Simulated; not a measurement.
# I2Tm2O2, a composed functional: a self-consistent calculation at fixed positions

Program: an electronic-structure code (development build), plane waves with its own PAW datasets. The cell is strained, with displaced atoms. It was generated, and needn't be a real material.

## Input

Lengths are in Å, energies in eV and positions fractional. Keys for the starting density, mixing and convergence are left out.

```yaml
crystal:
  lattice:
    - [3.912968, -0.053225, -0.062464]
    - [-0.053225, 3.723813, 0.118328]
    - [-0.147296, 0.279032, 8.952167]
  atoms:
    - { symbol: I, position: [0.975095, 0.506656, 0.690458] }
    - { symbol: I, position: [0.502227, 0.008151, 0.309457] }
    - { symbol: Tm, position: [0.989052, 0.502671, 0.121347] }
    - { symbol: Tm, position: [0.513374, 0.009066, 0.878724] }
    - { symbol: O, position: [0.965809, 0.988081, 0.999283] }
    - { symbol: O, position: [0.509872, 0.50553, 0.991731] }
kpoints:
  mp_grid: { grid: [5, 5, 2], shift: [0.5, 0.5, 0.0] }
magnetization:
  spin_polarized: false
scf:
  occupations: { method: fermi_dirac, width: 0.0282 }
  lower_state_search: "off"
hamiltonian:
  pseudopotentials: { kind: paw }
  xc: { exchange: rpbe, correlation: none }
basis:
  ecutwfc: 420
```

## Result

- Free energy: -41641.4683 eV per cell, -6940.2447 eV per atom (its zero depends on the PAW datasets)
- Energy extrapolated to zero smearing: -41641.4176 eV per cell
- Valence electrons: 92
- k-points at the start of the run: 26
- Spin: not polarised

Electrons near each atom are the smooth valence density's integral over a sphere (radii in Å: I 1.40, Tm 1.40, O 0.95). The spheres may overlap, only waves up to 11 Å⁻¹ are summed, and the values aren't ionic charges.

| Atom | Electrons |
|---|---|
| I 1 | 15.22 |
| I 2 | 15.23 |
| Tm 3 | 21.09 |
| Tm 4 | 21.21 |
| O 5 | 5.82 |
| O 6 | 5.81 |

Long-wave Fourier components of the smooth valence density, as its integral over the cell times exp(-iG·r), in electrons:

| h k l | d, Å | Re | Im |
|---|---|---|---|
| 0 0 1 | 8.935 | 31.4 | 0.33 |
| 0 0 2 | 4.468 | -6.81 | 0.59 |
| 1 0 0 | 3.910 | -0.24 | 6.24 |
| 0 1 0 | 3.717 | -0.05 | -0.29 |
| 1 0 -1 | 3.624 | 1.71 | 4.87 |
| 1 0 1 | 3.542 | -1.78 | 0.15 |
| 0 1 1 | 3.510 | -0.16 | 1.96 |
| 0 1 -1 | 3.359 | 0.12 | -1.98 |
| 1 0 -2 | 2.989 | -0.69 | 45.5 |
| 0 0 3 | 2.978 | 6.43 | 0.80 |
| 0 1 2 | 2.949 | 1.77 | 44.8 |
| 1 0 2 | 2.898 | 0.70 | -44.3 |
| 0 1 -2 | 2.774 | -1.66 | -41.8 |
| 1 -1 0 | 2.730 | -39.4 | -2.56 |

This state isn't known to be the ground state.
